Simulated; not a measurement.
# O7SeAl2B2, r2SCAN: a self-consistent calculation at fixed positions

Program: an electronic-structure code (development build), plane waves with its own PAW datasets. The cell is a known structure type with other elements put in, at an estimated volume. It was generated, and needn't be a real material.

## Input

Lengths are in Å, energies in eV and positions fractional. Keys for the starting density, mixing and convergence are left out.

```yaml
crystal:
  lattice:
    - [2.409056, 4.172601, 0.0]
    - [-2.409056, 4.172601, 0.0]
    - [0.0, -2.781731, 7.839047]
  atoms:
    - { symbol: O, position: [0.5, 0.4999, 0.4999] }
    - { symbol: O, position: [0.3205, 0.9572, 0.7927] }
    - { symbol: O, position: [0.515, 0.3205, 0.7927] }
    - { symbol: O, position: [0.9572, 0.515, 0.7927] }
    - { symbol: O, position: [0.485, 0.0428, 0.2073] }
    - { symbol: O, position: [0.0428, 0.6795, 0.2073] }
    - { symbol: O, position: [0.6795, 0.485, 0.2073] }
    - { symbol: Se, position: [0.0, 0.0, 0.0] }
    - { symbol: Al, position: [0.5704, 0.5703, 0.7111] }
    - { symbol: Al, position: [0.4296, 0.4297, 0.2889] }
    - { symbol: B, position: [0.7353, 0.7352, 0.2058] }
    - { symbol: B, position: [0.2647, 0.2648, 0.7942] }
kpoints:
  mp_grid: { grid: [5, 5, 3], shift: [0.5, 0.5, 0.5] }
magnetization:
  spin_polarized: false
scf:
  occupations: { method: fermi_dirac, width: 0.0796 }
  lower_state_search: "off"
hamiltonian:
  pseudopotentials: { kind: paw }
  xc: r2scan
basis:
  ecutwfc: 500
```

## Result

- Free energy: -10859.0493 eV per cell, -904.9208 eV per atom (its zero depends on the PAW datasets)
- Energy extrapolated to zero smearing: -10858.9524 eV per cell
- Valence electrons: 70
- k-points at the start of the run: 38
- Spin: not polarised

Electrons near each atom are the smooth valence density's integral over a sphere (radii in Å: O 0.95, Se 1.40, Al 1.40, B 1.15). The spheres may overlap, only waves up to 11 Å⁻¹ are summed, and the values aren't ionic charges.

| Atom | Electrons |
|---|---|
| O 1 | 5.93 |
| O 2 | 5.97 |
| O 3 | 5.97 |
| O 4 | 5.97 |
| O 5 | 5.96 |
| O 6 | 5.97 |
| O 7 | 5.97 |
| Se 8 | 14.35 |
| Al 9 | 5.36 |
| Al 10 | 5.37 |
| B 11 | 5.43 |
| B 12 | 5.43 |

Long-wave Fourier components of the smooth valence density, as its integral over the cell times exp(-iG·r), in electrons:

| h k l | d, Å | Re | Im |
|---|---|---|---|
| 0 0 1 | 7.839 | 18.4 | 0.00 |
| 0 1 0 | 4.108 | 0.09 | 0.00 |
| 1 0 0 | 4.108 | 0.09 | 0.00 |
| 1 1 -1 | 4.108 | 0.09 | 0.00 |
| 0 1 -1 | 3.932 | 9.03 | 0.00 |
| 1 0 -1 | 3.932 | 9.04 | 0.00 |
| 1 1 0 | 3.932 | 9.04 | 0.00 |
| 0 0 2 | 3.920 | -13.3 | 0.01 |
| 0 1 1 | 3.403 | 22.6 | 0.01 |
| 1 0 1 | 3.403 | 22.6 | 0.00 |
| 1 1 -2 | 3.403 | 22.6 | 0.00 |
| 0 1 -2 | 3.121 | 6.83 | 0.00 |
| 1 0 -2 | 3.121 | 6.82 | 0.01 |
| 1 1 1 | 3.121 | 6.82 | -0.01 |

This state isn't known to be the ground state.
